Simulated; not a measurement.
# Th2Au4In2, HSE06: a self-consistent calculation at fixed positions

Program: an electronic-structure code (development build), plane waves with its own PAW datasets. The cell is strained, with displaced atoms. It was generated, and needn't be a real material.

## Input

Lengths are in Å, energies in eV and positions fractional. Keys for the starting density, mixing and convergence are left out.

```yaml
crystal:
  lattice:
    - [-3.617773, -0.004872, 3.655914]
    - [3.573562, -0.00842, 3.611703]
    - [-0.003548, 7.174741, -0.013292]
  atoms:
    - { symbol: Th, position: [0.019754, 0.991348, 0.499861] }
    - { symbol: Th, position: [0.476405, 0.489023, 0.987908] }
    - { symbol: Au, position: [0.96157, 0.508833, 0.250485] }
    - { symbol: Au, position: [0.500162, 0.007661, 0.769499] }
    - { symbol: Au, position: [0.99976, 0.475239, 0.76544] }
    - { symbol: Au, position: [0.502931, 0.997332, 0.255356] }
    - { symbol: In, position: [0.014136, 0.957371, 0.970055] }
    - { symbol: In, position: [0.525831, 0.518592, 0.542896] }
kpoints:
  mp_grid: { grid: [2, 2, 2], shift: [0, 0, 0] }
magnetization:
  spin_polarized: false
scf:
  occupations: { method: fermi_dirac }
hamiltonian:
  pseudopotentials: { kind: paw }
  xc: hse06
basis:
  ecutwfc: 420
```

## Result

The hybrid ran on the mesh above. Its free energy and density were then corrected to a 4×4×3 mesh, by adding the change that a PBE run showed between the two meshes.

- Free energy: -90289.1343 eV per cell, -11286.1418 eV per atom (its zero depends on the PAW datasets)
- Valence electrons: 126
- k-points at the start of the run: 8
- Spin: not polarised

Electrons near each atom are the smooth valence density's integral over a sphere (radii in Å: Th 1.40, Au 1.40, In 1.40). The spheres may overlap, only waves up to 11 Å⁻¹ are summed, and the values aren't ionic charges.

| Atom | Electrons |
|---|---|
| Th 1 | 8.41 |
| Th 2 | 8.48 |
| Au 3 | 17.88 |
| Au 4 | 17.99 |
| Au 5 | 18.00 |
| Au 6 | 17.87 |
| In 7 | 11.45 |
| In 8 | 11.43 |

Long-wave Fourier components of the smooth valence density, as its integral over the cell times exp(-iG·r), in electrons:

| h k l | d, Å | Re | Im |
|---|---|---|---|
| 0 0 1 | 7.175 | 3.36 | 5.76 |
| 1 0 0 | 5.143 | -0.36 | 2.77 |
| 0 1 0 | 5.080 | -0.12 | 1.79 |
| 1 0 -1 | 4.184 | 2.47 | -1.71 |
| 1 0 1 | 4.176 | 9.60 | -3.26 |
| 0 1 -1 | 4.153 | 2.32 | 1.51 |
| 0 1 1 | 4.140 | 8.90 | -0.89 |
| 1 1 0 | 3.634 | -26.5 | -4.01 |
| 1 -1 0 | 3.595 | -26.2 | -5.99 |
| 0 0 2 | 3.587 | -27.5 | 6.45 |
| 1 1 -1 | 3.246 | -1.29 | 0.67 |
| 1 1 1 | 3.237 | -2.72 | 8.69 |
| 1 -1 1 | 3.216 | -6.48 | 2.47 |
| 1 -1 -1 | 3.213 | 1.43 | -4.86 |

This state isn't known to be the ground state.
